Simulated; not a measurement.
# ThNi5, HSE06: a self-consistent calculation at fixed positions

Program: an electronic-structure code (development build), plane waves with its own PAW datasets. The cell matches entry 1523820 of the Crystallography Open Database, at 0.991 times its volume per atom.

## Input

Lengths are in Å, energies in eV and positions fractional. Keys for the starting density, mixing and convergence are left out.

```yaml
crystal:
  lattice:
    - [4.89534087, 0.0, 0.0]
    - [-2.44767043, 4.23948879, 0.0]
    - [0.0, 0.0, 3.96930306]
  atoms:
    - { symbol: Th, position: [0.0, 0.0, 0.0], spin: 0.0 }
    - { symbol: Ni, position: [0.5, 0.0, 0.5], spin: 2.0 }
    - { symbol: Ni, position: [0.5, 0.5, 0.5], spin: 2.0 }
    - { symbol: Ni, position: [0.0, 0.5, 0.5], spin: 2.0 }
    - { symbol: Ni, position: [0.3333, 0.6667, 0.0], spin: 2.0 }
    - { symbol: Ni, position: [0.6666, 0.3333, 0.0], spin: 2.0 }
kpoints:
  mp_grid: { grid: [4, 4, 5], shift: [0, 0, 0] }
magnetization:
  spin_polarized: true
scf:
  occupations: { method: fermi_dirac }
hamiltonian:
  pseudopotentials: { kind: paw }
  xc: hse06
basis:
  ecutwfc: 420
```

## Result

- Free energy: -42426.8067 eV per cell, -7071.1344 eV per atom (its zero depends on the PAW datasets)
- Energy extrapolated to zero smearing: -42426.7897 eV per cell
- Valence electrons: 102
- k-points at the start of the run: 21
- Spin: collinear
- Total spin moment of the cell: about -1.6 μB

Electrons near each atom are the smooth valence density's integral over a sphere (radii in Å: Th 1.40, Ni 1.38). The spheres may overlap, only waves up to 11 Å⁻¹ are summed, and the values aren't ionic charges. The spin moments are the program's own, from other spheres that don't overlap.

| Atom | Electrons | Spin moment, μB |
|---|---|---|
| Th 1 | 8.57 | 0.08 |
| Ni 2 | 17.98 | -0.68 |
| Ni 3 | 17.98 | -0.68 |
| Ni 4 | 17.98 | -0.68 |
| Ni 5 | 18.12 | -0.03 |
| Ni 6 | 18.12 | -0.03 |

Long-wave Fourier components of the smooth valence density, as its integral over the cell times exp(-iG·r), in electrons:

| h k l | d, Å | Re | Im |
|---|---|---|---|
| 1 0 0 | 4.239 | -24.6 | 0.00 |
| 1 -1 0 | 4.239 | -24.6 | 0.00 |
| 0 1 0 | 4.239 | -24.6 | 0.00 |
| 0 0 1 | 3.969 | -9.07 | 0.00 |
| 1 -1 1 | 2.897 | 3.46 | 0.00 |
| 1 -1 -1 | 2.897 | 3.46 | 0.00 |
| 1 0 1 | 2.897 | 3.46 | 0.00 |
| 1 0 -1 | 2.897 | 3.46 | 0.00 |
| 0 1 1 | 2.897 | 3.47 | 0.00 |
| 0 1 -1 | 2.897 | 3.47 | 0.00 |
| 2 -1 0 | 2.448 | 14.4 | 0.02 |
| 1 1 0 | 2.448 | 14.4 | 0.01 |
| 1 -2 0 | 2.448 | 14.4 | 0.01 |
| 2 0 0 | 2.120 | 23.2 | -0.01 |

This state isn't known to be the ground state.
